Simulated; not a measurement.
# Bi2CaC2O8, a composed functional: a self-consistent calculation at fixed positions

Program: an electronic-structure code (development build), plane waves with its own PAW datasets. The cell is strained, with displaced atoms. It was generated, and needn't be a real material.

## Input

Lengths are in Å, energies in eV and positions fractional. Keys for the starting density, mixing and convergence are left out.

```yaml
crystal:
  lattice:
    - [-0.019113, 3.845281, -0.045165]
    - [3.826006, -0.019106, -0.000806]
    - [1.905768, 2.043082, -10.971073]
  atoms:
    - { symbol: Bi, position: [0.683515, 0.69218, 0.620255] }
    - { symbol: Bi, position: [0.317512, 0.298546, 0.387027] }
    - { symbol: Ca, position: [0.495387, 0.508129, 0.998788] }
    - { symbol: C, position: [0.906903, 0.898703, 0.174561] }
    - { symbol: C, position: [0.093357, 0.085316, 0.818819] }
    - { symbol: O, position: [0.246224, 0.769284, 0.491016] }
    - { symbol: O, position: [0.749532, 0.235828, 0.51296] }
    - { symbol: O, position: [0.645777, 0.942632, 0.126445] }
    - { symbol: O, position: [0.237135, 0.942272, 0.123684] }
    - { symbol: O, position: [0.353883, 0.060006, 0.878974] }
    - { symbol: O, position: [0.765429, 0.055123, 0.873689] }
    - { symbol: O, position: [0.853078, 0.854926, 0.302506] }
    - { symbol: O, position: [0.14947, 0.142963, 0.696477] }
kpoints:
  mp_grid: { grid: [5, 5, 2], shift: [0.5, 0.0, 0.5] }
magnetization:
  spin_polarized: false
scf:
  occupations: { method: fermi_dirac }
  lower_state_search: "off"
hamiltonian:
  pseudopotentials: { kind: paw }
  xc: { exchange: { rpbe: 0.75, pbe: 0.25 }, correlation: lyp }
basis:
  ecutwfc: 420
```

## Result

- Free energy: -31655.5319 eV per cell, -2435.0409 eV per atom (its zero depends on the PAW datasets)
- Energy extrapolated to zero smearing: -31655.4671 eV per cell
- Valence electrons: 96
- k-points at the start of the run: 25
- Spin: not polarised

Electrons near each atom are the smooth valence density's integral over a sphere (radii in Å: Bi 1.40, Ca 1.40, C 1.06, O 0.95). The spheres may overlap, only waves up to 11 Å⁻¹ are summed, and the values aren't ionic charges.

| Atom | Electrons |
|---|---|
| Bi 1 | 12.65 |
| Bi 2 | 12.66 |
| Ca 3 | 8.47 |
| C 4 | 5.85 |
| C 5 | 5.70 |
| O 6 | 5.71 |
| O 7 | 5.70 |
| O 8 | 6.16 |
| O 9 | 6.09 |
| O 10 | 6.04 |
| O 11 | 6.08 |
| O 12 | 5.80 |
| O 13 | 5.87 |

Long-wave Fourier components of the smooth valence density, as its integral over the cell times exp(-iG·r), in electrons:

| h k l | d, Å | Re | Im |
|---|---|---|---|
| 0 0 1 | 10.946 | -7.18 | 0.65 |
| 0 0 2 | 5.473 | 9.03 | -0.48 |
| 1 0 1 | 3.802 | -8.49 | -0.09 |
| 1 0 0 | 3.771 | -9.30 | -0.23 |
| 0 1 1 | 3.769 | 13.9 | 0.49 |
| 0 1 0 | 3.768 | 17.6 | 0.45 |
| 0 0 3 | 3.649 | -2.31 | -0.28 |
| 1 0 2 | 3.435 | -1.12 | -1.38 |
| 0 1 2 | 3.389 | 6.75 | -0.30 |
| 0 1 -1 | 3.388 | 5.93 | 1.18 |
| 1 0 -1 | 3.369 | -1.34 | 0.01 |
| 1 0 3 | 2.923 | -23.4 | 0.06 |
| 0 1 3 | 2.882 | -28.5 | 0.35 |
| 0 1 -2 | 2.880 | -27.5 | -0.75 |

This state isn't known to be the ground state.
